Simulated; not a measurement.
# Sr2CuO6Mo, r2SCAN: a self-consistent calculation at fixed positions

Program: an electronic-structure code (development build), plane waves with its own PAW datasets. The cell is a known structure type with other elements put in, then strained and with its atoms displaced. It was generated, and needn't be a real material.

## Input

Lengths are in Å, energies in eV and positions fractional. Keys for the starting density, mixing and convergence are left out.

```yaml
crystal:
  lattice:
    - [0.036739, 5.519712, -0.001326]
    - [5.62652, 0.036739, -0.002715]
    - [2.833734, 2.779253, -4.201727]
  atoms:
    - { symbol: Sr, position: [0.766925, 0.253091, 0.498428] }
    - { symbol: Sr, position: [0.245749, 0.743403, 0.511152] }
    - { symbol: Cu, position: [0.007376, 0.002722, 0.991656] }
    - { symbol: O, position: [0.27681, 0.275424, 0.454814] }
    - { symbol: O, position: [0.733701, 0.724167, 0.560695] }
    - { symbol: Mo, position: [0.518248, 0.5071, 0.994781] }
    - { symbol: O, position: [0.209171, 0.281361, 0.007799] }
    - { symbol: O, position: [0.28104, 0.783154, 0.00277] }
    - { symbol: O, position: [0.786815, 0.722661, 0.995023] }
    - { symbol: O, position: [0.709148, 0.217363, 0.986096] }
kpoints:
  mp_grid: { grid: [4, 4, 4], shift: [0.5, 0.5, 0.0] }
magnetization:
  spin_polarized: false
scf:
  occupations: { method: fermi_dirac }
  lower_state_search: "off"
hamiltonian:
  pseudopotentials: { kind: paw }
  xc: r2scan
basis:
  ecutwfc: 500
```

## Result

- Free energy: -22128.1461 eV per cell, -2212.8146 eV per atom (its zero depends on the PAW datasets)
- Energy extrapolated to zero smearing: -22128.1027 eV per cell
- Valence electrons: 89
- k-points at the start of the run: 32
- Spin: not polarised

Electrons near each atom are the smooth valence density's integral over a sphere (radii in Å: Sr 1.40, Cu 1.40, O 0.95, Mo 1.40). The spheres may overlap, only waves up to 11 Å⁻¹ are summed, and the values aren't ionic charges.

| Atom | Electrons |
|---|---|
| Sr 1 | 7.99 |
| Sr 2 | 7.98 |
| Cu 3 | 18.84 |
| O 4 | 5.72 |
| O 5 | 5.77 |
| Mo 6 | 13.52 |
| O 7 | 5.68 |
| O 8 | 5.69 |
| O 9 | 5.73 |
| O 10 | 5.72 |

Long-wave Fourier components of the smooth valence density, as the integral over the cell of the density times exp(-iG·r), in electrons:

| h k l | d, Å | Re | Im |
|---|---|---|---|
| 0 1 1 | 4.676 | 4.70 | 0.96 |
| 0 1 0 | 4.672 | 4.42 | 0.12 |
| 1 0 1 | 4.614 | 3.14 | 0.90 |
| 1 0 0 | 4.612 | 6.06 | 0.27 |
| 0 0 1 | 4.200 | 24.4 | 2.31 |
| 1 1 1 | 3.966 | 22.2 | -0.82 |
| 1 -1 0 | 3.914 | 22.5 | -0.94 |
| 1 1 2 | 2.885 | 20.6 | 1.09 |
| 1 1 0 | 2.882 | 20.7 | -1.80 |
| 1 -1 -1 | 2.864 | 20.5 | -1.89 |
| 1 -1 1 | 2.863 | 21.1 | -0.42 |
| 0 2 1 | 2.813 | 22.6 | -0.58 |
| 2 0 1 | 2.760 | 22.3 | -4.67 |
| 0 1 2 | 2.508 | 11.6 | 0.84 |

This state isn't known to be the ground state.
